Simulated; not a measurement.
# PrPd3, PBE: a self-consistent calculation at fixed positions

Program: an electronic-structure code (development build), plane waves with its own PAW datasets. The cell matches entry 1523654 of the Crystallography Open Database, at 0.975 times its volume per atom.

## Input

Lengths are in Å, energies in eV and positions fractional. Keys for the starting density, mixing and convergence are left out.

```yaml
crystal:
  lattice:
    - [4.103135, 0.0, 0.0]
    - [0.0, 4.103135, 0.0]
    - [0.0, 0.0, 4.103135]
  atoms:
    - { symbol: Pr, position: [0.0, 0.0, 0.0] }
    - { symbol: Pd, position: [0.0, 0.5, 0.5] }
    - { symbol: Pd, position: [0.5, 0.0, 0.5] }
    - { symbol: Pd, position: [0.5, 0.5, 0.0] }
kpoints:
  mp_grid: { grid: [5, 5, 5], shift: [0.0, 0.0, 0.0] }
magnetization:
  spin_polarized: false
scf:
  occupations: { method: fermi_dirac }
  lower_state_search: "off"
hamiltonian:
  pseudopotentials: { kind: paw }
  xc: pbe
basis:
  ecutwfc: 420
```

## Result

- Free energy: -27855.8425 eV per cell, -6963.9606 eV per atom (its zero depends on the PAW datasets)
- Energy extrapolated to zero smearing: -27855.6373 eV per cell
- Valence electrons: 67
- k-points at the start of the run: 10
- Spin: not polarised

Electrons near each atom are the smooth valence density's integral over a sphere (radii in Å: Pr 1.40, Pd 1.40). The spheres may overlap, only waves up to 11 Å⁻¹ are summed, and the values aren't ionic charges.

| Atom | Electrons |
|---|---|
| Pr 1 | 10.64 |
| Pd 2 | 17.36 |
| Pd 3 | 17.36 |
| Pd 4 | 17.36 |

Long-wave Fourier components of the smooth valence density, as its integral over the cell times exp(-iG·r), in electrons:

| h k l | d, Å | Re | Im |
|---|---|---|---|
| 0 0 1 | 4.103 | -6.15 | 0.00 |
| 0 1 0 | 4.103 | -6.15 | 0.00 |
| 1 0 0 | 4.103 | -6.15 | 0.00 |
| 0 1 1 | 2.901 | -6.03 | 0.00 |
| 0 1 -1 | 2.901 | -6.03 | 0.00 |
| 1 0 1 | 2.901 | -6.03 | 0.00 |
| 1 0 -1 | 2.901 | -6.03 | 0.00 |
| 1 1 0 | 2.901 | -6.03 | 0.00 |
| 1 -1 0 | 2.901 | -6.03 | 0.00 |
| 1 1 1 | 2.369 | 31.4 | 0.00 |
| 1 1 -1 | 2.369 | 31.4 | 0.00 |
| 1 -1 1 | 2.369 | 31.4 | 0.00 |
| 1 -1 -1 | 2.369 | 31.4 | 0.00 |
| 0 0 2 | 2.052 | 25.6 | 0.00 |

This state isn't known to be the ground state.
